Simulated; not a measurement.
# LaPd2, a composed functional: a self-consistent calculation at fixed positions

Program: an electronic-structure code (development build), plane waves with its own PAW datasets. The cell is a known structure type with other elements put in, at an estimated volume. It was generated, and needn't be a real material.

## Input

Lengths are in Å, energies in eV and positions fractional. Keys for the starting density, mixing and convergence are left out.

```yaml
crystal:
  lattice:
    - [0.0, 4.264015, 0.0]
    - [4.264015, 0.0, 0.0]
    - [2.132008, 2.132008, -5.182664]
  atoms:
    - { symbol: La, position: [0.0, 0.0, 0.0] }
    - { symbol: Pd, position: [0.75, 0.25, 0.5] }
    - { symbol: Pd, position: [0.25, 0.75, 0.5] }
kpoints:
  mp_grid: { grid: [5, 5, 4], shift: [0.5, 0.5, 0.0] }
magnetization:
  spin_polarized: false
scf:
  occupations: { method: gaussian, width: 0.1874 }
  lower_state_search: "off"
hamiltonian:
  pseudopotentials: { kind: paw }
  xc: { exchange: { rpw86: 0.89, rpbe: 0.11 }, correlation: pbe }
basis:
  ecutwfc: 420
```

## Result

- Free energy: -20330.2616 eV per cell, -6776.7539 eV per atom (its zero depends on the PAW datasets)
- Energy extrapolated to zero smearing: -20330.2327 eV per cell
- Valence electrons: 47
- k-points at the start of the run: 33
- Spin: not polarised

Electrons near each atom are the smooth valence density's integral over a sphere (radii in Å: La 1.40, Pd 1.40). The spheres may overlap, only waves up to 11 Å⁻¹ are summed, and the values aren't ionic charges.

| Atom | Electrons |
|---|---|
| La 1 | 8.05 |
| Pd 2 | 17.04 |
| Pd 3 | 17.04 |

Long-wave Fourier components of the smooth valence density, as its integral over the cell times exp(-iG·r), in electrons:

| h k l | d, Å | Re | Im |
|---|---|---|---|
| 0 0 1 | 5.183 | -23.7 | 0.00 |
| 0 1 0 | 3.943 | 5.73 | 0.00 |
| 0 1 1 | 3.943 | 5.73 | 0.00 |
| 1 0 0 | 3.943 | 5.73 | 0.00 |
| 1 0 1 | 3.943 | 5.73 | 0.00 |
| 1 -1 0 | 3.015 | -19.3 | 0.00 |
| 1 1 1 | 3.015 | -19.3 | 0.00 |
| 0 1 2 | 2.684 | 3.24 | 0.00 |
| 0 1 -1 | 2.684 | 3.24 | 0.00 |
| 1 0 2 | 2.684 | 3.24 | 0.00 |
| 1 0 -1 | 2.684 | 3.24 | 0.00 |
| 1 1 0 | 2.606 | 23.6 | 0.00 |
| 1 1 2 | 2.606 | 23.6 | 0.00 |
| 1 -1 1 | 2.606 | 23.6 | 0.00 |

This state isn't known to be the ground state.
